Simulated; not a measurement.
# Rb2KF6V, a composed functional +U: a self-consistent calculation at fixed positions

Program: an electronic-structure code (development build), plane waves with its own PAW datasets. The cell is a slab in vacuum. It was generated, and needn't be a real material.

## Input

Lengths are in Å, energies in eV and positions fractional. Keys for the starting density, mixing and convergence are left out.

```yaml
crystal:
  lattice:
    - [6.24487, 0.0, 0.0]
    - [3.216275, -5.417397, 0.0]
    - [0.0, 0.0, 18.047341]
  atoms:
    - { symbol: Rb, position: [0.424309, 0.477442, 0.179455] }
    - { symbol: Rb, position: [0.791828, 0.782753, 0.042932] }
    - { symbol: K, position: [0.760406, 0.803003, 0.242321] }
    - { symbol: F, position: [0.395858, 0.974546, 0.166778] }
    - { symbol: F, position: [0.947366, 0.423641, 0.171544] }
    - { symbol: F, position: [0.819345, 0.273645, 0.042608] }
    - { symbol: F, position: [0.267972, 0.817864, 0.039935] }
    - { symbol: F, position: [0.288074, 0.270275, 0.039482] }
    - { symbol: F, position: [0.973919, 0.97121, 0.16884] }
    - { symbol: V, position: [0.111972, 0.143642, 0.104952] }
kpoints:
  mp_grid: { grid: [4, 4, 1], shift: [0.5, 0.5, 0.0] }
magnetization:
  spin_polarized: true
scf:
  occupations: { method: gaussian, width: 0.1661 }
hamiltonian:
  pseudopotentials: { kind: paw }
  xc: { exchange: { b88: 0.26, rpw86: 0.74 }, correlation: pbe }
  hubbard:
    projectors: all-electron-ortho-atomic
    sites: [{ species: V, l: d, u_eff: 4.29 }]
basis:
  ecutwfc: 420
```

## Result

- Free energy: -15968.9377 eV per cell, -1596.8938 eV per atom (its zero depends on the PAW datasets)
- Energy extrapolated to zero smearing: -15968.9377 eV per cell
- Valence electrons: 82
- k-points at the start of the run: 8
- Spin: collinear
- Total spin moment of the cell: about 2.0 μB

Electrons near each atom are the smooth valence density's integral over a sphere (radii in Å: Rb 1.40, K 1.40, F 0.96, V 1.40). The spheres may overlap, only waves up to 11 Å⁻¹ are summed, and the values aren't ionic charges. The spin moments are the program's own, from other spheres that don't overlap.

| Atom | Electrons | Spin moment, μB |
|---|---|---|
| Rb 1 | 7.43 | 0.00 |
| Rb 2 | 7.43 | 0.00 |
| K 3 | 7.90 | 0.00 |
| F 4 | 6.75 | 0.01 |
| F 5 | 6.74 | 0.01 |
| F 6 | 6.69 | 0.00 |
| F 7 | 6.66 | 0.00 |
| F 8 | 6.67 | 0.01 |
| F 9 | 6.71 | 0.00 |
| V 10 | 12.55 | 1.50 |

Eigenvalues of the Hubbard occupation matrices (spin up; spin down):

- V 10 3d: 0.10 0.18 0.21 0.99 0.99; 0.06 0.07 0.09 0.16 0.18

Long-wave Fourier components of the smooth valence density, as its integral over the cell times exp(-iG·r), in electrons:

| h k l | d, Å | Re | Im |
|---|---|---|---|
| 0 0 1 | 18.047 | 53.5 | -50.2 |
| 0 0 2 | 9.024 | 4.13 | -50.8 |
| 0 0 3 | 6.016 | -13.1 | -19.3 |
| 1 1 0 | 5.451 | -5.20 | -13.2 |
| 0 1 0 | 5.417 | 11.9 | -4.02 |
| 1 0 0 | 5.370 | 12.5 | -4.39 |
| 1 1 1 | 5.218 | -7.63 | -7.22 |
| 1 1 -1 | 5.218 | 6.78 | -16.4 |
| 0 1 1 | 5.189 | 8.19 | -14.8 |
| 0 1 -1 | 5.189 | 8.44 | -0.36 |
| 1 0 1 | 5.147 | 8.96 | -15.1 |
| 1 0 -1 | 5.147 | 9.91 | -0.12 |
| 1 1 2 | 4.666 | -9.83 | -5.38 |
| 1 1 -2 | 4.666 | 17.7 | -4.84 |

This state isn't known to be the ground state.
